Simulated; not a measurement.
# DyPd3As, PBE: a self-consistent calculation at fixed positions

Program: an electronic-structure code (development build), plane waves with its own PAW datasets. The cell is a known structure type with other elements put in, at an estimated volume. It was generated, and needn't be a real material.

## Input

Lengths are in Å, energies in eV and positions fractional. Keys for the starting density, mixing and convergence are left out.

```yaml
crystal:
  lattice:
    - [4.423335, 0.0, 0.0]
    - [0.0, 4.423335, 0.0]
    - [0.0, 0.0, 4.423335]
  atoms:
    - { symbol: Dy, position: [0.0, 0.0, 0.0] }
    - { symbol: Pd, position: [0.0, 0.5, 0.5] }
    - { symbol: Pd, position: [0.5, 0.0, 0.5] }
    - { symbol: Pd, position: [0.5, 0.5, 0.0] }
    - { symbol: As, position: [0.5, 0.5, 0.5] }
kpoints:
  mp_grid: { grid: [4, 4, 4], shift: [0.0, 0.0, 0.0] }
magnetization:
  spin_polarized: false
scf:
  occupations: { method: fermi_dirac }
  lower_state_search: "off"
hamiltonian:
  pseudopotentials: { kind: paw }
  xc: pbe
basis:
  ecutwfc: 420
```

## Result

- Free energy: -36377.5136 eV per cell, -7275.5027 eV per atom (its zero depends on the PAW datasets)
- Energy extrapolated to zero smearing: -36377.0657 eV per cell
- Valence electrons: 89
- k-points at the start of the run: 10
- Spin: not polarised

Electrons near each atom are the smooth valence density's integral over a sphere (radii in Å: Dy 1.40, Pd 1.40, As 1.40). The spheres may overlap, only waves up to 11 Å⁻¹ are summed, and the values aren't ionic charges.

| Atom | Electrons |
|---|---|
| Dy 1 | 17.80 |
| Pd 2 | 17.72 |
| Pd 3 | 17.72 |
| Pd 4 | 17.72 |
| As 5 | 15.76 |

Long-wave Fourier components of the smooth valence density, as its integral over the cell times exp(-iG·r), in electrons:

| h k l | d, Å | Re | Im |
|---|---|---|---|
| 0 0 1 | 4.423 | -11.1 | 0.00 |
| 0 1 0 | 4.423 | -11.1 | 0.00 |
| 1 0 0 | 4.423 | -11.1 | 0.00 |
| 0 1 1 | 3.128 | 11.3 | 0.00 |
| 0 1 -1 | 3.128 | 11.3 | 0.00 |
| 1 0 1 | 3.128 | 11.3 | 0.00 |
| 1 0 -1 | 3.128 | 11.3 | 0.00 |
| 1 1 0 | 3.128 | 11.3 | 0.00 |
| 1 -1 0 | 3.128 | 11.3 | 0.00 |
| 1 1 1 | 2.554 | 32.4 | 0.00 |
| 1 1 -1 | 2.554 | 32.4 | 0.00 |
| 1 -1 1 | 2.554 | 32.4 | 0.00 |
| 1 -1 -1 | 2.554 | 32.4 | 0.00 |
| 0 0 2 | 2.212 | 43.2 | 0.00 |

This state isn't known to be the ground state.
